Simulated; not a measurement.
# Si4Th2Os4, PBE: a self-consistent calculation at fixed positions

Program: an electronic-structure code (development build), plane waves with its own PAW datasets. The cell is disordered. It was generated, and needn't be a real material.

## Input

Lengths are in Å, energies in eV and positions fractional. Keys for the starting density, mixing and convergence are left out.

```yaml
crystal:
  lattice:
    - [6.669907, 0.711219, -0.343183]
    - [-0.239769, 4.782891, 0.155304]
    - [-0.50348, -0.262096, 5.631008]
  atoms:
    - { symbol: Si, position: [0.770024, 0.393835, 0.308153] }
    - { symbol: Si, position: [0.806269, 0.907526, 0.112095] }
    - { symbol: Si, position: [0.865976, 0.664763, 0.678386] }
    - { symbol: Si, position: [0.300472, 0.550625, 0.678714] }
    - { symbol: Th, position: [0.101183, 0.026881, 0.495024] }
    - { symbol: Th, position: [0.10438, 0.501029, 0.091365] }
    - { symbol: Os, position: [0.419185, 0.143946, 0.899235] }
    - { symbol: Os, position: [0.608743, 0.933081, 0.431156] }
    - { symbol: Os, position: [0.512541, 0.642526, 0.046931] }
    - { symbol: Os, position: [0.780926, 0.216086, 0.784322] }
kpoints:
  mp_grid: { grid: [3, 4, 3], shift: [0.5, 0.0, 0.5] }
magnetization:
  spin_polarized: false
scf:
  occupations: { method: fermi_dirac }
  lower_state_search: "off"
hamiltonian:
  pseudopotentials: { kind: paw }
  xc: pbe
basis:
  ecutwfc: 420
```

## Result

- Free energy: -74545.0020 eV per cell, -7454.5002 eV per atom (its zero depends on the PAW datasets)
- Energy extrapolated to zero smearing: -74544.8718 eV per cell
- Valence electrons: 104
- k-points at the start of the run: 19
- Spin: not polarised

Electrons near each atom are the smooth valence density's integral over a sphere (radii in Å: Si 1.40, Th 1.40, Os 1.40). The spheres may overlap, only waves up to 11 Å⁻¹ are summed, and the values aren't ionic charges.

| Atom | Electrons |
|---|---|
| Si 1 | 3.79 |
| Si 2 | 4.19 |
| Si 3 | 3.97 |
| Si 4 | 3.76 |
| Th 5 | 8.87 |
| Th 6 | 8.89 |
| Os 7 | 15.00 |
| Os 8 | 14.96 |
| Os 9 | 15.24 |
| Os 10 | 15.12 |

Long-wave Fourier components of the smooth valence density, as its integral over the cell times exp(-iG·r), in electrons:

| h k l | d, Å | Re | Im |
|---|---|---|---|
| 1 0 0 | 6.637 | -17.1 | 11.2 |
| 0 0 1 | 5.601 | 11.8 | 7.39 |
| 0 1 0 | 4.784 | 10.5 | -5.79 |
| 1 0 -1 | 4.620 | -9.08 | -7.11 |
| 1 0 1 | 4.006 | -14.3 | -5.97 |
| 1 1 0 | 3.983 | -4.46 | -0.26 |
| 1 -1 0 | 3.786 | -7.98 | 12.3 |
| 0 1 -1 | 3.641 | -34.3 | -8.79 |
| 0 1 1 | 3.635 | 0.73 | 0.99 |
| 1 1 -1 | 3.390 | 5.96 | -8.18 |
| 2 0 0 | 3.318 | 6.88 | -4.31 |
| 1 -1 -1 | 3.261 | -7.53 | 4.60 |
| 1 1 1 | 3.119 | -1.07 | 6.28 |
| 2 0 -1 | 3.054 | 24.3 | 23.2 |

This state isn't known to be the ground state.
